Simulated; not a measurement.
# F11Ag2Pd2, PBE: a self-consistent calculation at fixed positions

Program: an electronic-structure code (development build), plane waves with its own PAW datasets. The cell is a crystal's, with a point defect. It was generated, and needn't be a real material.

## Input

Lengths are in Å, energies in eV and positions fractional. Keys for the starting density, mixing and convergence are left out.

```yaml
crystal:
  lattice:
    - [2.411789, 4.338836, -0.005527]
    - [-5.016596, -0.00371, 0.03378]
    - [-2.328983, -1.247535, 9.572104]
  atoms:
    - { symbol: F, position: [0.366319, 0.970653, 0.105243] }
    - { symbol: F, position: [0.708508, 0.067108, 0.854971] }
    - { symbol: F, position: [0.074415, 0.452325, 0.381744] }
    - { symbol: F, position: [0.931236, 0.483014, 0.629274] }
    - { symbol: Ag, position: [0.431172, 0.496593, 0.490755] }
    - { symbol: F, position: [0.804723, 0.857202, 0.370251] }
    - { symbol: Ag, position: [0.015907, 0.033686, 0.988344] }
    - { symbol: F, position: [0.438287, 0.15846, 0.388224] }
    - { symbol: F, position: [0.556411, 0.839553, 0.636215] }
    - { symbol: F, position: [0.978998, 0.27394, 0.159373] }
    - { symbol: F, position: [0.998748, 0.650765, 0.876768] }
    - { symbol: F, position: [0.696908, 0.528068, 0.149902] }
    - { symbol: F, position: [0.326188, 0.440375, 0.862901] }
    - { symbol: Pd, position: [0.658407, 0.197335, 0.258908] }
    - { symbol: Pd, position: [0.203889, 0.78559, 0.731935] }
kpoints:
  mp_grid: { grid: [4, 4, 2], shift: [0.0, 0.0, 0.5] }
magnetization:
  spin_polarized: false
scf:
  occupations: { method: fermi_dirac }
  lower_state_search: "off"
hamiltonian:
  pseudopotentials: { kind: paw }
  xc: pbe
basis:
  ecutwfc: 420
```

## Result

- Free energy: -38000.1414 eV per cell, -2533.3428 eV per atom (its zero depends on the PAW datasets)
- Energy extrapolated to zero smearing: -37999.9886 eV per cell
- Valence electrons: 151
- k-points at the start of the run: 16
- Spin: not polarised

Electrons near each atom are the smooth valence density's integral over a sphere (radii in Å: F 0.96, Ag 1.40, Pd 1.40). The spheres may overlap, only waves up to 11 Å⁻¹ are summed, and the values aren't ionic charges.

| Atom | Electrons |
|---|---|
| F 1 | 6.68 |
| F 2 | 6.71 |
| F 3 | 6.76 |
| F 4 | 6.69 |
| Ag 5 | 18.22 |
| F 6 | 6.63 |
| Ag 7 | 18.24 |
| F 8 | 6.76 |
| F 9 | 6.63 |
| F 10 | 6.68 |
| F 11 | 6.75 |
| F 12 | 6.81 |
| F 13 | 6.60 |
| Pd 14 | 18.49 |
| Pd 15 | 17.79 |

Long-wave Fourier components of the smooth valence density, as its integral over the cell times exp(-iG·r), in electrons:

| h k l | d, Å | Re | Im |
|---|---|---|---|
| 0 0 1 | 9.559 | -0.39 | -3.81 |
| 0 0 2 | 4.780 | -3.09 | 9.66 |
| 0 1 0 | 4.330 | 0.98 | -4.28 |
| 1 0 0 | 4.302 | 1.15 | -1.41 |
| 1 -1 -1 | 4.242 | 7.40 | -2.71 |
| 0 1 1 | 4.196 | -6.22 | -8.82 |
| 1 -1 0 | 4.142 | -10.0 | 2.58 |
| 1 0 -1 | 4.124 | 3.80 | -8.56 |
| 1 0 1 | 3.749 | 48.7 | 13.1 |
| 0 1 -1 | 3.733 | 58.8 | -2.78 |
| 1 -1 -2 | 3.657 | 53.4 | -1.10 |
| 0 1 2 | 3.489 | 2.75 | -0.68 |
| 1 -1 1 | 3.474 | -1.01 | -10.2 |
| 1 0 -2 | 3.421 | 0.32 | -13.6 |

This state isn't known to be the ground state.
